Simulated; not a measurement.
# ScS, a composed functional: a self-consistent calculation at fixed positions

Program: an electronic-structure code (development build), plane waves with its own PAW datasets. The cell matches entry 1539525 of the Crystallography Open Database, at 1.044 times its volume per atom.

## Input

Lengths are in Å, energies in eV and positions fractional. Keys for the starting density, mixing and convergence are left out.

```yaml
crystal:
  lattice:
    - [0.0, 2.620171, 2.620171]
    - [2.620171, 0.0, 2.620171]
    - [2.620171, 2.620171, 0.0]
  atoms:
    - { symbol: Sc, position: [0.5, 0.5, 0.5] }
    - { symbol: S, position: [0.0, 0.0, 0.0] }
kpoints:
  mp_grid: { grid: [4, 4, 4], shift: [0, 0, 0] }
magnetization:
  spin_polarized: false
scf:
  occupations: { method: fermi_dirac, width: 0.0199 }
hamiltonian:
  pseudopotentials: { kind: paw }
  xc:
    exchange: pbe
    correlation: pbe
    exx: { coeff: 0.363, omega: 0.283 }
basis:
  ecutwfc: 420
```

## Result

The hybrid ran on the mesh above. Its free energy and density were then corrected to a 6×6×6 mesh, by adding the change that a PBE run showed between the two meshes.

- Free energy: -3042.9168 eV per cell, -1521.4584 eV per atom (its zero depends on the PAW datasets)
- Valence electrons: 17
- k-points at the start of the run: 8
- Spin: not polarised

Electrons near each atom are the smooth valence density's integral over a sphere (radii in Å: Sc 1.40, S 1.32). The spheres may overlap, only waves up to 11 Å⁻¹ are summed, and the values aren't ionic charges.

| Atom | Electrons |
|---|---|
| Sc 1 | 9.53 |
| S 2 | 5.57 |

Long-wave Fourier components of the smooth valence density, as its integral over the cell times exp(-iG·r), in electrons:

| h k l | d, Å | Re | Im |
|---|---|---|---|
| 0 0 1 | 3.026 | -3.60 | 0.00 |
| 0 1 0 | 3.026 | -3.60 | 0.00 |
| 1 0 0 | 3.026 | -3.60 | 0.00 |
| 1 1 1 | 3.026 | -3.60 | 0.00 |
| 0 1 1 | 2.620 | 7.52 | 0.00 |
| 1 0 1 | 2.620 | 7.52 | 0.00 |
| 1 1 0 | 2.620 | 7.52 | 0.00 |
| 0 1 -1 | 1.853 | 4.13 | 0.00 |
| 1 0 -1 | 1.853 | 4.13 | 0.00 |
| 1 1 2 | 1.853 | 4.13 | 0.00 |
| 1 2 1 | 1.853 | 4.13 | 0.00 |
| 1 -1 0 | 1.853 | 4.13 | 0.00 |
| 2 1 1 | 1.853 | 4.13 | 0.00 |
| 0 1 2 | 1.580 | -2.67 | 0.00 |

This state isn't known to be the ground state.
